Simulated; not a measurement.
# Ca4Tl4Ga3As3, PBE: a self-consistent calculation at fixed positions

Program: an electronic-structure code (development build), plane waves with its own PAW datasets. The cell is a stack of two films. It was generated, and needn't be a real material.

## Input

Lengths are in Å, energies in eV and positions fractional. Keys for the starting density, mixing and convergence are left out.

```yaml
crystal:
  lattice:
    - [3.9986, -0.022558, -0.015091]
    - [0.022558, -3.976485, -0.045686]
    - [-0.092108, 0.278848, 24.380832]
  atoms:
    - { symbol: Ca, position: [0.007253, 0.020942, 0.041054] }
    - { symbol: Ca, position: [0.017557, 0.069698, 0.200063] }
    - { symbol: Ca, position: [0.915669, 0.134445, 0.354666] }
    - { symbol: Ca, position: [0.023418, 0.071448, 0.50322] }
    - { symbol: Tl, position: [0.457844, 0.585406, 0.117763] }
    - { symbol: Tl, position: [0.499588, 0.587051, 0.261672] }
    - { symbol: Tl, position: [0.548021, 0.616617, 0.424373] }
    - { symbol: Tl, position: [0.516224, 0.576192, 0.573447] }
    - { symbol: Ga, position: [0.648744, 0.800765, 0.64925] }
    - { symbol: Ga, position: [0.141124, 0.334175, 0.782468] }
    - { symbol: Ga, position: [0.644679, 0.802872, 0.885648] }
    - { symbol: As, position: [0.241113, 0.817778, 0.709011] }
    - { symbol: As, position: [0.61845, 0.352173, 0.832564] }
    - { symbol: As, position: [0.085945, 0.805384, 0.957249] }
kpoints:
  mp_grid: { grid: [5, 5, 1], shift: [0.0, 0.5, 0.0] }
magnetization:
  spin_polarized: false
scf:
  occupations: { method: fermi_dirac }
  lower_state_search: "off"
hamiltonian:
  pseudopotentials: { kind: paw }
  xc: pbe
basis:
  ecutwfc: 420
```

## Result

- Free energy: -78960.1068 eV per cell, -5640.0076 eV per atom (its zero depends on the PAW datasets)
- Energy extrapolated to zero smearing: -78960.0176 eV per cell
- Valence electrons: 176
- k-points at the start of the run: 13
- Spin: not polarised

Electrons near each atom are the smooth valence density's integral over a sphere (radii in Å: Ca 1.40, Tl 1.40, Ga 1.40, As 1.40). The spheres may overlap, only waves up to 11 Å⁻¹ are summed, and the values aren't ionic charges.

| Atom | Electrons |
|---|---|
| Ca 1 | 8.76 |
| Ca 2 | 8.44 |
| Ca 3 | 8.42 |
| Ca 4 | 8.40 |
| Tl 5 | 11.32 |
| Tl 6 | 11.34 |
| Tl 7 | 11.36 |
| Tl 8 | 11.63 |
| Ga 9 | 12.59 |
| Ga 10 | 12.12 |
| Ga 11 | 12.16 |
| As 12 | 14.12 |
| As 13 | 14.43 |
| As 14 | 14.18 |

Long-wave Fourier components of the smooth valence density, as its integral over the cell times exp(-iG·r), in electrons:

| h k l | d, Å | Re | Im |
|---|---|---|---|
| 0 0 1 | 24.375 | 4.95 | 21.7 |
| 0 0 2 | 12.188 | -10.0 | 6.48 |
| 0 0 3 | 8.125 | -6.54 | 2.13 |
| 0 0 4 | 6.094 | -4.84 | 3.79 |
| 0 0 5 | 4.875 | 2.09 | -7.48 |
| 0 0 6 | 4.063 | -2.12 | -0.38 |
| 1 0 0 | 3.998 | -12.4 | 1.10 |
| 0 1 0 | 3.975 | -2.89 | 30.3 |
| 1 0 -1 | 3.950 | 10.7 | -0.90 |
| 1 0 1 | 3.941 | 16.6 | -10.8 |
| 0 1 -1 | 3.938 | 15.1 | 0.90 |
| 0 1 1 | 3.909 | -2.93 | 1.94 |
| 1 0 -2 | 3.807 | 24.8 | 2.32 |
| 0 1 -2 | 3.805 | -4.62 | 16.6 |

This state isn't known to be the ground state.
